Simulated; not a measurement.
# Sn2As4Zn2, a composed functional: a self-consistent calculation at fixed positions

Program: an electronic-structure code (development build), plane waves with its own PAW datasets. The cell is strained, with displaced atoms. It was generated, and needn't be a real material.

## Input

Lengths are in Å, energies in eV and positions fractional. Keys for the starting density, mixing and convergence are left out.

```yaml
crystal:
  lattice:
    - [0.078456, 5.705364, 0.120661]
    - [5.94864, 0.078456, 0.054112]
    - [2.959436, 2.771249, -5.680038]
  atoms:
    - { symbol: Sn, position: [0.498608, 0.498351, 0.003739] }
    - { symbol: Sn, position: [0.248556, 0.75205, 0.499122] }
    - { symbol: As, position: [0.384599, 0.361597, 0.750912] }
    - { symbol: As, position: [0.63513, 0.131246, 0.249823] }
    - { symbol: As, position: [0.87305, 0.887041, 0.747229] }
    - { symbol: As, position: [0.117566, 0.634602, 0.245992] }
    - { symbol: Zn, position: [0.010087, 0.006232, 0.995644] }
    - { symbol: Zn, position: [0.738683, 0.246107, 0.51091] }
kpoints:
  mp_grid: { grid: [3, 2, 2], shift: [0, 0, 0] }
magnetization:
  spin_polarized: false
scf:
  occupations: { method: gaussian, width: 0.0102 }
hamiltonian:
  pseudopotentials: { kind: paw }
  xc:
    exchange: pbe
    correlation: pbe
    exx: { coeff: 0.323, omega: 0.281 }
basis:
  ecutwfc: 420
```

## Result

The hybrid ran on the mesh above. Its free energy and density were then corrected to a 4×4×3 mesh, by adding the change that a PBE run showed between the two meshes.

- Free energy: -38129.1457 eV per cell, -4766.1432 eV per atom (its zero depends on the PAW datasets)
- Valence electrons: 112
- k-points at the start of the run: 8
- Spin: not polarised

Electrons near each atom are the smooth valence density's integral over a sphere (radii in Å: Sn 1.40, As 1.40, Zn 1.40). The spheres may overlap, only waves up to 11 Å⁻¹ are summed, and the values aren't ionic charges.

| Atom | Electrons |
|---|---|
| Sn 1 | 12.41 |
| Sn 2 | 12.37 |
| As 3 | 14.27 |
| As 4 | 14.25 |
| As 5 | 14.23 |
| As 6 | 14.26 |
| Zn 7 | 11.34 |
| Zn 8 | 11.39 |

Long-wave Fourier components of the smooth valence density, as its integral over the cell times exp(-iG·r), in electrons:

| h k l | d, Å | Re | Im |
|---|---|---|---|
| 0 0 1 | 5.763 | 0.21 | 0.67 |
| 0 1 0 | 5.323 | 1.22 | -0.95 |
| 0 1 1 | 5.247 | 0.77 | 0.49 |
| 1 0 0 | 5.196 | -1.09 | 0.09 |
| 1 0 1 | 5.027 | -0.55 | -1.52 |
| 1 1 1 | 4.170 | -0.06 | -1.81 |
| 1 -1 0 | 4.062 | -0.09 | -2.57 |
| 1 1 0 | 3.449 | 37.9 | 44.0 |
| 1 -1 -1 | 3.348 | 35.4 | -42.2 |
| 1 1 2 | 3.312 | 34.5 | -43.9 |
| 1 -1 1 | 3.293 | 34.5 | 42.4 |
| 0 1 -1 | 3.253 | -2.49 | -1.71 |
| 1 0 -1 | 3.249 | 1.11 | -0.17 |
| 0 1 2 | 3.201 | -1.36 | 1.29 |

This state isn't known to be the ground state.
